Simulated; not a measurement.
# Lu2Sr2Cu2S6, PBE: a self-consistent calculation at fixed positions

Program: an electronic-structure code (development build), plane waves with its own PAW datasets. The cell is a slab in vacuum. It was generated, and needn't be a real material.

## Input

Lengths are in Å, energies in eV and positions fractional. Keys for the starting density, mixing and convergence are left out.

```yaml
crystal:
  lattice:
    - [6.751724, 0.0, 0.0]
    - [1.194823, 10.403602, 0.0]
    - [0.0, 0.0, 22.0484138]
  atoms:
    - { symbol: Lu, position: [0.155012, 0.001054, 0.53248486] }
    - { symbol: Lu, position: [0.162515, 0.510821, 0.53603592] }
    - { symbol: Sr, position: [0.617119, 0.751097, 0.49225732] }
    - { symbol: Sr, position: [0.716767, 0.269003, 0.57219245] }
    - { symbol: Cu, position: [0.0973, 0.75343, 0.44886244] }
    - { symbol: Cu, position: [0.988683, 0.248619, 0.45435874] }
    - { symbol: S, position: [0.278448, 0.942424, 0.43298315] }
    - { symbol: S, position: [0.795134, 0.44448, 0.47240693] }
    - { symbol: S, position: [0.817832, 0.069403, 0.47226616] }
    - { symbol: S, position: [0.27149, 0.558902, 0.42780755] }
    - { symbol: S, position: [0.024584, 0.756666, 0.54523597] }
    - { symbol: S, position: [0.291009, 0.25396, 0.52279948] }
kpoints:
  mp_grid: { grid: [3, 2, 1], shift: [0.0, 0.5, 0.0] }
magnetization:
  spin_polarized: false
scf:
  occupations: { method: fermi_dirac }
hamiltonian:
  pseudopotentials: { kind: paw }
  xc: pbe
basis:
  ecutwfc: 420
```

## Result

- Free energy: -55225.1583 eV per cell, -4602.0965 eV per atom (its zero depends on the PAW datasets)
- Energy extrapolated to zero smearing: -55225.1264 eV per cell
- Valence electrons: 144
- k-points at the start of the run: 3
- Spin: not polarised

Electrons near each atom are the smooth valence density's integral over a sphere (radii in Å: Lu 1.40, Sr 1.40, Cu 1.40, S 1.32). The spheres may overlap, only waves up to 11 Å⁻¹ are summed, and the values aren't ionic charges.

| Atom | Electrons |
|---|---|
| Lu 1 | 22.94 |
| Lu 2 | 22.82 |
| Sr 3 | 7.92 |
| Sr 4 | 7.99 |
| Cu 5 | 18.62 |
| Cu 6 | 18.35 |
| S 7 | 5.31 |
| S 8 | 5.19 |
| S 9 | 5.23 |
| S 10 | 5.23 |
| S 11 | 5.43 |
| S 12 | 5.23 |

Long-wave Fourier components of the smooth valence density, as its integral over the cell times exp(-iG·r), in electrons:

| h k l | d, Å | Re | Im |
|---|---|---|---|
| 0 0 1 | 22.048 | -137 | -1.89 |
| 0 0 2 | 11.024 | 117 | 3.18 |
| 0 1 0 | 10.404 | -0.50 | 1.26 |
| 0 1 1 | 9.409 | 4.84 | -2.22 |
| 0 1 -1 | 9.409 | -4.39 | -0.45 |
| 0 1 2 | 7.566 | -7.33 | 3.16 |
| 0 1 -2 | 7.566 | 8.33 | -0.13 |
| 0 0 3 | 7.349 | -89.4 | -3.38 |
| 1 0 0 | 6.708 | 55.2 | -40.2 |
| 1 0 1 | 6.417 | -52.6 | 35.1 |
| 1 0 -1 | 6.417 | -53.3 | 41.8 |
| 0 1 3 | 6.003 | 7.37 | -3.89 |
| 0 1 -3 | 6.003 | -10.2 | 0.46 |
| 1 1 0 | 5.955 | 19.9 | -2.76 |

This state isn't known to be the ground state.
